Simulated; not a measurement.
# HSnGaCa, r2SCAN: a self-consistent calculation at fixed positions

Program: an electronic-structure code (development build), plane waves with its own PAW datasets. The cell is strained, with displaced atoms. It was generated, and needn't be a real material.

## Input

Lengths are in Å, energies in eV and positions fractional. Keys for the starting density, mixing and convergence are left out.

```yaml
crystal:
  lattice:
    - [2.286778, 3.775817, 0.045749]
    - [-2.229556, 3.74278, -0.103084]
    - [0.16861, -0.037501, 4.820804]
  atoms:
    - { symbol: H, position: [0.665117, 0.662112, 0.959043] }
    - { symbol: Sn, position: [0.331084, 0.326634, 0.451078] }
    - { symbol: Ga, position: [0.658071, 0.67504, 0.616818] }
    - { symbol: Ca, position: [0.995312, 0.996803, 0.004562] }
kpoints:
  mp_grid: { grid: [5, 5, 4], shift: [0.5, 0.5, 0.5] }
magnetization:
  spin_polarized: false
scf:
  occupations: { method: cold, width: 0.0221 }
  lower_state_search: "off"
hamiltonian:
  pseudopotentials: { kind: paw }
  xc: r2scan
basis:
  ecutwfc: 500
```

## Result

- Free energy: -11668.3075 eV per cell, -2917.0769 eV per atom (its zero depends on the PAW datasets)
- Energy extrapolated to zero smearing: -11668.3075 eV per cell
- Valence electrons: 38
- k-points at the start of the run: 50
- Spin: not polarised

Electrons near each atom are the smooth valence density's integral over a sphere (radii in Å: H 0.66, Sn 1.40, Ga 1.40, Ca 1.40). The spheres may overlap, only waves up to 11 Å⁻¹ are summed, and the values aren't ionic charges.

| Atom | Electrons |
|---|---|
| H 1 | 0.67 |
| Sn 2 | 12.40 |
| Ga 3 | 12.24 |
| Ca 4 | 8.36 |

Long-wave Fourier components of the smooth valence density, as its integral over the cell times exp(-iG·r), in electrons:

| h k l | d, Å | Re | Im |
|---|---|---|---|
| 0 0 1 | 4.812 | -10.4 | 4.05 |
| 1 0 0 | 3.893 | -4.27 | 0.81 |
| 0 1 0 | 3.840 | -3.05 | 1.17 |
| 1 1 0 | 3.759 | -4.29 | -1.02 |
| 1 0 1 | 3.104 | 5.41 | -0.37 |
| 0 1 -1 | 3.103 | 20.2 | 3.55 |
| 1 1 -1 | 2.986 | 5.28 | 0.93 |
| 1 0 -1 | 2.955 | 19.9 | 4.14 |
| 1 1 1 | 2.939 | 20.0 | -2.79 |
| 0 1 1 | 2.909 | 3.88 | -0.38 |
| 0 0 2 | 2.406 | 11.2 | -4.15 |
| 1 -1 0 | 2.254 | 18.3 | 0.66 |
| 2 1 0 | 2.205 | 17.9 | 1.17 |
| 1 2 0 | 2.176 | 17.6 | 0.51 |

This state isn't known to be the ground state.
